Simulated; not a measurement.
# Nd2Ge6Cr2, PBE: a self-consistent calculation at fixed positions

Program: an electronic-structure code (development build), plane waves with its own PAW datasets. The cell is disordered. It was generated, and needn't be a real material.

## Input

Lengths are in Å, energies in eV and positions fractional. Keys for the starting density, mixing and convergence are left out.

```yaml
crystal:
  lattice:
    - [5.63528, 1.358063, -0.697767]
    - [0.757975, 6.317934, -0.359279]
    - [-0.538121, -0.978663, 5.737063]
  atoms:
    - { symbol: Nd, position: [0.79729, 0.458351, 0.908899] }
    - { symbol: Nd, position: [0.048172, 0.170378, 0.37649] }
    - { symbol: Ge, position: [0.244985, 0.702908, 0.712307] }
    - { symbol: Ge, position: [0.257682, 0.575387, 0.070424] }
    - { symbol: Ge, position: [0.258899, 0.087174, 0.86109] }
    - { symbol: Ge, position: [0.958712, 0.740178, 0.340933] }
    - { symbol: Ge, position: [0.542786, 0.979132, 0.216477] }
    - { symbol: Ge, position: [0.859815, 0.900768, 0.941977] }
    - { symbol: Cr, position: [0.564795, 0.795425, 0.563088] }
    - { symbol: Cr, position: [0.485322, 0.382865, 0.426482] }
kpoints:
  mp_grid: { grid: [4, 3, 3], shift: [0.0, 0.5, 0.0] }
magnetization:
  spin_polarized: false
scf:
  occupations: { method: fermi_dirac }
  lower_state_search: "off"
hamiltonian:
  pseudopotentials: { kind: paw }
  xc: pbe
basis:
  ecutwfc: 420
```

## Result

- Free energy: -47180.9383 eV per cell, -4718.0938 eV per atom (its zero depends on the PAW datasets)
- Energy extrapolated to zero smearing: -47180.3502 eV per cell
- Valence electrons: 140
- k-points at the start of the run: 19
- Spin: not polarised

Electrons near each atom are the smooth valence density's integral over a sphere (radii in Å: Nd 1.40, Ge 1.40, Cr 1.40). The spheres may overlap, only waves up to 11 Å⁻¹ are summed, and the values aren't ionic charges.

| Atom | Electrons |
|---|---|
| Nd 1 | 11.67 |
| Nd 2 | 11.61 |
| Ge 3 | 13.34 |
| Ge 4 | 13.17 |
| Ge 5 | 13.15 |
| Ge 6 | 13.32 |
| Ge 7 | 13.29 |
| Ge 8 | 13.18 |
| Cr 9 | 13.32 |
| Cr 10 | 13.29 |

Long-wave Fourier components of the smooth valence density, as its integral over the cell times exp(-iG·r), in electrons:

| h k l | d, Å | Re | Im |
|---|---|---|---|
| 0 1 0 | 5.888 | 6.51 | 23.4 |
| 0 0 1 | 5.593 | 2.59 | -4.33 |
| 1 0 0 | 5.376 | -3.09 | -10.0 |
| 1 1 0 | 4.785 | -2.23 | 8.72 |
| 0 1 -1 | 4.426 | 10.3 | 1.06 |
| 1 1 -1 | 4.306 | -23.4 | -3.32 |
| 1 0 -1 | 4.278 | 4.97 | -1.85 |
| 0 1 1 | 3.764 | -3.09 | -2.06 |
| 1 0 1 | 3.569 | 20.7 | -1.28 |
| 1 -1 0 | 3.466 | 4.10 | 2.32 |
| 1 1 1 | 3.205 | 15.3 | 14.6 |
| 1 2 0 | 3.009 | -47.6 | -11.7 |
| 1 2 -1 | 3.002 | 4.46 | 13.3 |
| 1 -1 -1 | 2.974 | -9.19 | 0.21 |

This state isn't known to be the ground state.
